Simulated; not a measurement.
# Ca2Au2Se6, PBE: a self-consistent calculation at fixed positions

Program: an electronic-structure code (development build), plane waves with its own PAW datasets. The cell is a known structure type with other elements put in, then strained and with its atoms displaced. It was generated, and needn't be a real material.

## Input

Lengths are in Å, energies in eV and positions fractional. Keys for the starting density, mixing and convergence are left out.

```yaml
crystal:
  lattice:
    - [3.814931, -0.045535, -0.033124]
    - [1.981568, -6.303024, -0.01998]
    - [0.081747, -0.005183, -9.495261]
  atoms:
    - { symbol: Ca, position: [0.753071, 0.510874, 0.74935] }
    - { symbol: Ca, position: [0.251589, 0.495517, 0.247797] }
    - { symbol: Au, position: [0.012624, 0.005536, 0.997907] }
    - { symbol: Au, position: [0.002485, 0.997739, 0.499974] }
    - { symbol: Se, position: [0.361819, 0.286021, 0.941223] }
    - { symbol: Se, position: [0.641367, 0.711418, 0.433271] }
    - { symbol: Se, position: [0.637544, 0.709087, 0.060037] }
    - { symbol: Se, position: [0.37094, 0.287356, 0.562609] }
    - { symbol: Se, position: [0.084931, 0.827856, 0.751234] }
    - { symbol: Se, position: [0.907296, 0.18089, 0.251829] }
kpoints:
  mp_grid: { grid: [5, 3, 2], shift: [0.0, 0.0, 0.5] }
magnetization:
  spin_polarized: false
scf:
  occupations: { method: fermi_dirac }
  lower_state_search: "off"
hamiltonian:
  pseudopotentials: { kind: paw }
  xc: pbe
basis:
  ecutwfc: 420
```

## Result

- Free energy: -62752.3178 eV per cell, -6275.2318 eV per atom (its zero depends on the PAW datasets)
- Energy extrapolated to zero smearing: -62752.2119 eV per cell
- Valence electrons: 154
- k-points at the start of the run: 15
- Spin: not polarised

Electrons near each atom are the smooth valence density's integral over a sphere (radii in Å: Ca 1.40, Au 1.40, Se 1.40). The spheres may overlap, only waves up to 11 Å⁻¹ are summed, and the values aren't ionic charges.

| Atom | Electrons |
|---|---|
| Ca 1 | 8.53 |
| Ca 2 | 8.56 |
| Au 3 | 17.82 |
| Au 4 | 17.80 |
| Se 5 | 14.93 |
| Se 6 | 14.93 |
| Se 7 | 14.91 |
| Se 8 | 14.91 |
| Se 9 | 15.04 |
| Se 10 | 15.01 |

Long-wave Fourier components of the smooth valence density, as its integral over the cell times exp(-iG·r), in electrons:

| h k l | d, Å | Re | Im |
|---|---|---|---|
| 0 0 1 | 9.494 | 0.41 | -0.25 |
| 0 1 0 | 6.279 | 15.9 | -0.48 |
| 0 1 1 | 5.239 | -5.51 | 0.70 |
| 0 1 -1 | 5.235 | 4.98 | -1.72 |
| 0 0 2 | 4.747 | 26.9 | 0.97 |
| 0 1 2 | 3.788 | 20.3 | 0.02 |
| 0 1 -2 | 3.785 | 22.4 | -1.83 |
| 1 1 0 | 3.673 | 18.7 | -1.35 |
| 1 0 0 | 3.625 | 15.5 | -0.19 |
| 1 1 1 | 3.446 | -15.0 | -1.82 |
| 1 1 -1 | 3.407 | 13.9 | -2.06 |
| 1 0 1 | 3.405 | 13.5 | -0.93 |
| 1 0 -1 | 3.369 | -13.5 | -2.18 |
| 0 0 3 | 3.165 | 1.98 | 0.05 |

This state isn't known to be the ground state.
